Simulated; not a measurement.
# Dy2H6O6, r2SCAN: a self-consistent calculation at fixed positions

Program: an electronic-structure code (development build), plane waves with its own PAW datasets. The cell matches entry 4031385 of the Crystallography Open Database, at 0.998 times its volume per atom.

## Input

Lengths are in Å, energies in eV and positions fractional. Keys for the starting density, mixing and convergence are left out.

```yaml
crystal:
  lattice:
    - [6.281791, 0.0, 0.0]
    - [-3.140896, 5.440195, 0.0]
    - [0.0, 0.0, 3.574605]
  atoms:
    - { symbol: Dy, position: [0.33333, 0.66667, 0.25] }
    - { symbol: Dy, position: [0.66666, 0.33333, 0.75] }
    - { symbol: H, position: [0.29, 0.15, 0.25] }
    - { symbol: H, position: [0.14, 0.29, 0.75] }
    - { symbol: H, position: [0.85, 0.14, 0.25] }
    - { symbol: H, position: [0.71, 0.85, 0.75] }
    - { symbol: H, position: [0.86, 0.71, 0.25] }
    - { symbol: H, position: [0.15, 0.86, 0.75] }
    - { symbol: O, position: [0.3947, 0.3109, 0.25] }
    - { symbol: O, position: [0.0838, 0.3947, 0.75] }
    - { symbol: O, position: [0.6891, 0.0838, 0.25] }
    - { symbol: O, position: [0.6053, 0.6891, 0.75] }
    - { symbol: O, position: [0.9162, 0.6053, 0.25] }
    - { symbol: O, position: [0.3109, 0.9162, 0.75] }
kpoints:
  mp_grid: { grid: [4, 4, 5], shift: [0.0, 0.0, 0.0] }
magnetization:
  spin_polarized: false
scf:
  occupations: { method: fermi_dirac }
  lower_state_search: standard
hamiltonian:
  pseudopotentials: { kind: paw }
  xc: r2scan
basis:
  ecutwfc: 500
```

## Result

- Free energy: -24745.3083 eV per cell, -1767.5220 eV per atom (its zero depends on the PAW datasets)
- Energy extrapolated to zero smearing: -24745.0446 eV per cell
- Valence electrons: 82
- k-points at the start of the run: 42 (the crystal's symmetry wasn't imposed)
- Spin: not polarised

Electrons near each atom are the smooth valence density's integral over a sphere (radii in Å: Dy 1.40, H 0.66, O 0.95). The spheres may overlap, only waves up to 11 Å⁻¹ are summed, and the values aren't ionic charges.

| Atom | Electrons |
|---|---|
| Dy 1 | 17.70 |
| Dy 2 | 17.70 |
| H 3 | 1.30 |
| H 4 | 1.30 |
| H 5 | 1.30 |
| H 6 | 1.30 |
| H 7 | 1.30 |
| H 8 | 1.30 |
| O 9 | 5.97 |
| O 10 | 5.97 |
| O 11 | 5.97 |
| O 12 | 5.97 |
| O 13 | 5.97 |
| O 14 | 5.97 |

Long-wave Fourier components of the smooth valence density, as its integral over the cell times exp(-iG·r), in electrons:

| h k l | d, Å | Re | Im |
|---|---|---|---|
| 0 1 0 | 5.440 | -18.7 | 0.00 |
| 1 -1 0 | 5.440 | -18.7 | 0.00 |
| 1 0 0 | 5.440 | -18.7 | 0.00 |
| 0 0 1 | 3.575 | 0.05 | 0.00 |
| 1 -2 0 | 3.141 | 14.4 | 0.00 |
| 1 1 0 | 3.141 | 14.4 | 0.00 |
| 2 -1 0 | 3.141 | 14.4 | 0.00 |
| 0 1 1 | 2.987 | 13.5 | 0.00 |
| 0 1 -1 | 2.987 | -13.6 | 0.00 |
| 1 -1 1 | 2.987 | 13.5 | 0.00 |
| 1 -1 -1 | 2.987 | -13.6 | 0.00 |
| 1 0 1 | 2.987 | -13.6 | 0.00 |
| 1 0 -1 | 2.987 | 13.5 | 0.00 |
| 0 2 0 | 2.720 | -13.0 | 0.00 |

This state isn't known to be the ground state.
